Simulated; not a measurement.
# Os4Se8, PBE: a self-consistent calculation at fixed positions

Program: an electronic-structure code (development build), plane waves with its own PAW datasets. The cell is strained, with displaced atoms. It was generated, and needn't be a real material.

## Input

Lengths are in Å, energies in eV and positions fractional. Keys for the starting density, mixing and convergence are left out.

```yaml
crystal:
  lattice:
    - [5.732166, -0.146779, -0.025203]
    - [-0.146779, 5.637001, 0.015066]
    - [-0.025203, 0.015066, 6.115928]
  atoms:
    - { symbol: Os, position: [0.017628, 0.9845, 0.980659] }
    - { symbol: Os, position: [0.506101, 0.980066, 0.488873] }
    - { symbol: Os, position: [0.514653, 0.508874, 0.009248] }
    - { symbol: Os, position: [0.001152, 0.508018, 0.491133] }
    - { symbol: Se, position: [0.397462, 0.362122, 0.381978] }
    - { symbol: Se, position: [0.12138, 0.600449, 0.905937] }
    - { symbol: Se, position: [0.867179, 0.110415, 0.627435] }
    - { symbol: Se, position: [0.627193, 0.893846, 0.102164] }
    - { symbol: Se, position: [0.61739, 0.613045, 0.614251] }
    - { symbol: Se, position: [0.917622, 0.391405, 0.1092] }
    - { symbol: Se, position: [0.096042, 0.883317, 0.374854] }
    - { symbol: Se, position: [0.389111, 0.130444, 0.924743] }
kpoints:
  mp_grid: { grid: [3, 3, 3], shift: [0.5, 0.5, 0.5] }
magnetization:
  spin_polarized: false
scf:
  occupations: { method: fermi_dirac }
  lower_state_search: "off"
hamiltonian:
  pseudopotentials: { kind: paw }
  xc: pbe
basis:
  ecutwfc: 420
```

## Result

- Free energy: -89287.1032 eV per cell, -7440.5919 eV per atom (its zero depends on the PAW datasets)
- Energy extrapolated to zero smearing: -89287.0995 eV per cell
- Valence electrons: 192
- k-points at the start of the run: 14
- Spin: not polarised

Electrons near each atom are the smooth valence density's integral over a sphere (radii in Å: Os 1.40, Se 1.40). The spheres may overlap, only waves up to 11 Å⁻¹ are summed, and the values aren't ionic charges.

| Atom | Electrons |
|---|---|
| Os 1 | 15.43 |
| Os 2 | 15.29 |
| Os 3 | 15.40 |
| Os 4 | 15.23 |
| Se 5 | 15.48 |
| Se 6 | 15.85 |
| Se 7 | 15.53 |
| Se 8 | 15.70 |
| Se 9 | 15.53 |
| Se 10 | 15.73 |
| Se 11 | 15.56 |
| Se 12 | 15.75 |

Long-wave Fourier components of the smooth valence density, as its integral over the cell times exp(-iG·r), in electrons:

| h k l | d, Å | Re | Im |
|---|---|---|---|
| 0 0 1 | 6.116 | 5.58 | -4.12 |
| 1 0 0 | 5.726 | 1.12 | 1.91 |
| 0 1 0 | 5.631 | -0.22 | 1.21 |
| 1 0 -1 | 4.197 | 5.91 | -5.96 |
| 1 0 1 | 4.163 | -2.88 | -4.61 |
| 0 1 1 | 4.153 | -0.98 | -1.65 |
| 0 1 -1 | 4.133 | -0.22 | -1.68 |
| 1 -1 0 | 4.123 | 1.37 | -0.60 |
| 1 1 0 | 3.915 | -4.46 | 5.08 |
| 1 -1 -1 | 3.434 | 6.25 | -1.68 |
| 1 -1 1 | 3.404 | -3.78 | 1.61 |
| 1 1 -1 | 3.301 | -4.09 | -5.37 |
| 1 1 1 | 3.294 | 0.32 | 5.75 |
| 0 0 2 | 3.058 | 54.8 | 1.44 |

This state isn't known to be the ground state.
